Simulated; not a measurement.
# Au4In6Rb, LDA: a self-consistent calculation at fixed positions

Program: an electronic-structure code (development build), plane waves with its own PAW datasets. The cell is disordered. It was generated, and needn't be a real material.

## Input

Lengths are in Å, energies in eV and positions fractional. Keys for the starting density, mixing and convergence are left out.

```yaml
crystal:
  lattice:
    - [6.922225, 0.789805, 0.017721]
    - [0.691302, 6.159013, -0.023612]
    - [-0.242278, 0.141558, 6.795797]
  atoms:
    - { symbol: Au, position: [0.18419, 0.067578, 0.278982] }
    - { symbol: Au, position: [0.873549, 0.86303, 0.35567] }
    - { symbol: Au, position: [0.733621, 0.308304, 0.252327] }
    - { symbol: Au, position: [0.505102, 0.034123, 0.034548] }
    - { symbol: In, position: [0.617772, 0.401054, 0.853913] }
    - { symbol: In, position: [0.847982, 0.716589, 0.962497] }
    - { symbol: In, position: [0.906401, 0.473741, 0.581331] }
    - { symbol: In, position: [0.40988, 0.311446, 0.504284] }
    - { symbol: In, position: [0.138038, 0.314264, 0.925218] }
    - { symbol: In, position: [0.370892, 0.624312, 0.176678] }
    - { symbol: Rb, position: [0.230638, 0.810776, 0.711778] }
kpoints:
  mp_grid: { grid: [3, 3, 3], shift: [0.5, 0.0, 0.0] }
magnetization:
  spin_polarized: false
scf:
  occupations: { method: fermi_dirac }
  lower_state_search: "off"
hamiltonian:
  pseudopotentials: { kind: paw }
  xc: lda
basis:
  ecutwfc: 420
```

## Result

- Free energy: -87372.9224 eV per cell, -7942.9929 eV per atom (its zero depends on the PAW datasets)
- Energy extrapolated to zero smearing: -87372.8643 eV per cell
- Valence electrons: 163
- k-points at the start of the run: 14
- Spin: not polarised

Electrons near each atom are the smooth valence density's integral over a sphere (radii in Å: Au 1.40, In 1.40, Rb 1.40). The spheres may overlap, only waves up to 11 Å⁻¹ are summed, and the values aren't ionic charges.

| Atom | Electrons |
|---|---|
| Au 1 | 17.81 |
| Au 2 | 17.77 |
| Au 3 | 17.82 |
| Au 4 | 17.82 |
| In 5 | 11.57 |
| In 6 | 11.49 |
| In 7 | 11.50 |
| In 8 | 11.45 |
| In 9 | 11.51 |
| In 10 | 11.45 |
| Rb 11 | 7.52 |

Long-wave Fourier components of the smooth valence density, as its integral over the cell times exp(-iG·r), in electrons:

| h k l | d, Å | Re | Im |
|---|---|---|---|
| 0 0 1 | 6.797 | 13.0 | -31.5 |
| 1 0 0 | 6.787 | -1.53 | 7.02 |
| 0 1 0 | 6.040 | 0.51 | -16.8 |
| 1 1 0 | 5.117 | -3.56 | 1.29 |
| 1 0 -1 | 4.887 | -21.6 | 0.55 |
| 1 0 1 | 4.723 | -14.8 | -0.49 |
| 0 1 1 | 4.561 | 0.50 | -23.1 |
| 0 1 -1 | 4.470 | 7.80 | 25.3 |
| 1 1 -1 | 4.105 | -13.3 | 9.57 |
| 1 -1 0 | 4.081 | 4.50 | -30.2 |
| 1 1 1 | 4.071 | -13.4 | -20.5 |
| 1 -1 -1 | 3.553 | -12.2 | 16.8 |
| 1 -1 1 | 3.447 | -11.0 | -0.76 |
| 0 0 2 | 3.398 | -2.87 | 14.3 |

This state isn't known to be the ground state.
